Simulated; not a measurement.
# B7YbRh3Pr, a composed functional: a self-consistent calculation at fixed positions

Program: an electronic-structure code (development build), plane waves with its own PAW datasets. The cell is a stack of two films. It was generated, and needn't be a real material.

## Input

Lengths are in Å, energies in eV and positions fractional. Keys for the starting density, mixing and convergence are left out.

```yaml
crystal:
  lattice:
    - [4.114597, 0.003754, 0.006831]
    - [0.003754, 4.10671, -0.06581]
    - [0.01417, -0.136512, 8.761923]
  atoms:
    - { symbol: B, position: [0.165542, 0.394515, 0.369398] }
    - { symbol: Yb, position: [0.666925, 0.913098, 0.127868] }
    - { symbol: Rh, position: [0.216428, 0.935902, 0.376911] }
    - { symbol: Rh, position: [0.194982, 0.417292, 0.12445] }
    - { symbol: Rh, position: [0.685086, 0.408584, 0.360192] }
    - { symbol: Pr, position: [0.823719, 0.066278, 0.663551] }
    - { symbol: B, position: [0.309833, 0.578099, 0.759827] }
    - { symbol: B, position: [0.295955, 0.578991, 0.556808] }
    - { symbol: B, position: [0.037507, 0.583005, 0.905685] }
    - { symbol: B, position: [0.581728, 0.572444, 0.910057] }
    - { symbol: B, position: [0.340131, 0.312063, 0.905608] }
    - { symbol: B, position: [0.320619, 0.857372, 0.897525] }
kpoints:
  mp_grid: { grid: [5, 5, 2], shift: [0.5, 0.0, 0.0] }
magnetization:
  spin_polarized: false
scf:
  occupations: { method: fermi_dirac }
  lower_state_search: "off"
hamiltonian:
  pseudopotentials: { kind: paw }
  xc: { exchange: { rpw86: 0.89, pbe: 0.11 }, correlation: pbesol }
basis:
  ecutwfc: 420
```

## Result

- Free energy: -41332.4163 eV per cell, -3444.3680 eV per atom (its zero depends on the PAW datasets)
- Energy extrapolated to zero smearing: -41332.1115 eV per cell
- Valence electrons: 109
- k-points at the start of the run: 26
- Spin: not polarised

Electrons near each atom are the smooth valence density's integral over a sphere (radii in Å: B 1.15, Yb 1.40, Rh 1.40, Pr 1.40). The spheres may overlap, only waves up to 11 Å⁻¹ are summed, and the values aren't ionic charges.

| Atom | Electrons |
|---|---|
| B 1 | 3.60 |
| Yb 2 | 22.28 |
| Rh 3 | 16.61 |
| Rh 4 | 16.61 |
| Rh 5 | 16.54 |
| Pr 6 | 10.35 |
| B 7 | 3.64 |
| B 8 | 2.84 |
| B 9 | 3.60 |
| B 10 | 3.82 |
| B 11 | 3.88 |
| B 12 | 3.66 |

Long-wave Fourier components of the smooth valence density, as its integral over the cell times exp(-iG·r), in electrons:

| h k l | d, Å | Re | Im |
|---|---|---|---|
| 0 0 1 | 8.759 | 4.30 | -33.4 |
| 0 0 2 | 4.379 | -4.22 | -4.74 |
| 1 0 0 | 4.115 | -6.11 | 2.01 |
| 0 1 0 | 4.105 | 5.10 | 0.50 |
| 0 1 -1 | 3.763 | -2.20 | 6.46 |
| 1 0 1 | 3.729 | -4.49 | 7.04 |
| 1 0 -1 | 3.719 | -6.21 | -4.80 |
| 0 1 1 | 3.673 | -1.46 | 5.09 |
| 0 1 -2 | 3.043 | -4.47 | 12.9 |
| 1 0 2 | 3.004 | 11.5 | -5.10 |
| 1 0 -2 | 2.994 | -12.1 | -5.28 |
| 0 1 2 | 2.949 | 1.33 | -8.33 |
| 0 0 3 | 2.920 | 1.08 | -26.2 |
| 1 1 0 | 2.909 | -2.98 | 5.51 |

This state isn't known to be the ground state.
